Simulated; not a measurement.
# TbRhIn5, r2SCAN: a self-consistent calculation at fixed positions

Program: an electronic-structure code (development build), plane waves with its own PAW datasets. The cell is strained, with displaced atoms. It was generated, and needn't be a real material.

## Input

Lengths are in Å, energies in eV and positions fractional. Keys for the starting density, mixing and convergence are left out.

```yaml
crystal:
  lattice:
    - [4.472626, 0.085151, -0.061756]
    - [0.085151, 4.417847, 0.031451]
    - [-0.099844, 0.050848, 7.230047]
  atoms:
    - { symbol: Tb, position: [0.055197, 0.055696, 0.989588] }
    - { symbol: Rh, position: [0.98806, 0.975195, 0.556405] }
    - { symbol: In, position: [0.512174, 0.501555, 0.949834] }
    - { symbol: In, position: [0.091682, 0.429031, 0.285324] }
    - { symbol: In, position: [0.491468, 0.083614, 0.296789] }
    - { symbol: In, position: [0.99866, 0.473936, 0.647863] }
    - { symbol: In, position: [0.556613, 0.964243, 0.690608] }
kpoints:
  mp_grid: { grid: [4, 4, 3], shift: [0.5, 0.5, 0.5] }
magnetization:
  spin_polarized: false
scf:
  occupations: { method: fermi_dirac, width: 0.0163 }
  lower_state_search: standard
hamiltonian:
  pseudopotentials: { kind: paw }
  xc: r2scan
basis:
  ecutwfc: 500
```

## Result

- Free energy: -44422.8909 eV per cell, -6346.1273 eV per atom (its zero depends on the PAW datasets)
- Energy extrapolated to zero smearing: -44422.8887 eV per cell
- Valence electrons: 101
- k-points at the start of the run: 24
- Spin: not polarised

Electrons near each atom are the smooth valence density's integral over a sphere (radii in Å: Tb 1.40, Rh 1.40, In 1.40). The spheres may overlap, only waves up to 11 Å⁻¹ are summed, and the values aren't ionic charges.

| Atom | Electrons |
|---|---|
| Tb 1 | 17.02 |
| Rh 2 | 17.06 |
| In 3 | 11.66 |
| In 4 | 11.87 |
| In 5 | 11.77 |
| In 6 | 12.08 |
| In 7 | 12.06 |

Long-wave Fourier components of the smooth valence density, as the integral over the cell of the density times exp(-iG·r), in electrons:

| h k l | d, Å | Re | Im |
|---|---|---|---|
| 0 0 1 | 7.227 | -3.62 | 7.84 |
| 1 0 0 | 4.469 | 16.8 | -5.62 |
| 0 1 0 | 4.415 | 17.0 | -11.4 |
| 1 0 -1 | 3.849 | -0.68 | -7.99 |
| 0 1 1 | 3.793 | -15.3 | -0.17 |
| 1 0 1 | 3.754 | -17.5 | -1.78 |
| 0 1 -1 | 3.743 | 3.13 | -8.09 |
| 0 0 2 | 3.614 | 5.43 | -6.92 |
| 1 1 0 | 3.203 | -2.59 | -1.56 |
| 1 -1 0 | 3.082 | 5.85 | 6.50 |
| 1 1 -1 | 2.938 | 12.5 | -18.3 |
| 1 1 1 | 2.918 | 20.5 | -3.70 |
| 1 -1 -1 | 2.866 | 19.3 | -6.63 |
| 1 0 -2 | 2.849 | 11.4 | 12.7 |

This state isn't known to be the ground state. Spin polarisation was switched off, and a magnetic state may lie much lower.
